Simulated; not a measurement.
# CdMg, PBE: a self-consistent calculation at fixed positions

Program: an electronic-structure code (development build), plane waves with its own PAW datasets. The cell is a known structure type with other elements put in, at an estimated volume. It was generated, and needn't be a real material.

## Input

Lengths are in Å, energies in eV and positions fractional. Keys for the starting density, mixing and convergence are left out.

```yaml
crystal:
  lattice:
    - [3.4768, 0.0, 0.0]
    - [0.0, 3.4768, 0.0]
    - [0.0, 0.0, 3.4768]
  atoms:
    - { symbol: Cd, position: [0.0, 0.0, 0.0] }
    - { symbol: Mg, position: [0.5, 0.5, 0.5] }
kpoints:
  mp_grid: { grid: [5, 5, 5], shift: [0.0, 0.0, 0.0] }
magnetization:
  spin_polarized: false
scf:
  occupations: { method: cold, width: 0.2473 }
  lower_state_search: "off"
hamiltonian:
  pseudopotentials: { kind: paw }
  xc: pbe
basis:
  ecutwfc: 420
```

## Result

- Free energy: -10178.4834 eV per cell, -5089.2417 eV per atom (its zero depends on the PAW datasets)
- Energy extrapolated to zero smearing: -10178.4850 eV per cell
- Valence electrons: 30
- k-points at the start of the run: 10
- Spin: not polarised

Electrons near each atom are the smooth valence density's integral over a sphere (radii in Å: Cd 1.40, Mg 1.40). The spheres may overlap, only waves up to 11 Å⁻¹ are summed, and the values aren't ionic charges.

| Atom | Electrons |
|---|---|
| Cd 1 | 18.78 |
| Mg 2 | 8.89 |

Long-wave Fourier components of the smooth valence density, as its integral over the cell times exp(-iG·r), in electrons:

| h k l | d, Å | Re | Im |
|---|---|---|---|
| 0 0 1 | 3.477 | 7.21 | 0.00 |
| 0 1 0 | 3.477 | 7.21 | 0.00 |
| 1 0 0 | 3.477 | 7.21 | 0.00 |
| 0 1 1 | 2.458 | 17.9 | 0.00 |
| 0 1 -1 | 2.458 | 17.9 | 0.00 |
| 1 0 1 | 2.458 | 17.9 | 0.00 |
| 1 0 -1 | 2.458 | 17.9 | 0.00 |
| 1 1 0 | 2.458 | 17.9 | 0.00 |
| 1 -1 0 | 2.458 | 17.9 | 0.00 |
| 1 1 1 | 2.007 | 3.47 | 0.00 |
| 1 1 -1 | 2.007 | 3.47 | 0.00 |
| 1 -1 1 | 2.007 | 3.47 | 0.00 |
| 1 -1 -1 | 2.007 | 3.47 | 0.00 |
| 0 0 2 | 1.738 | 12.8 | 0.00 |

This state isn't known to be the ground state.
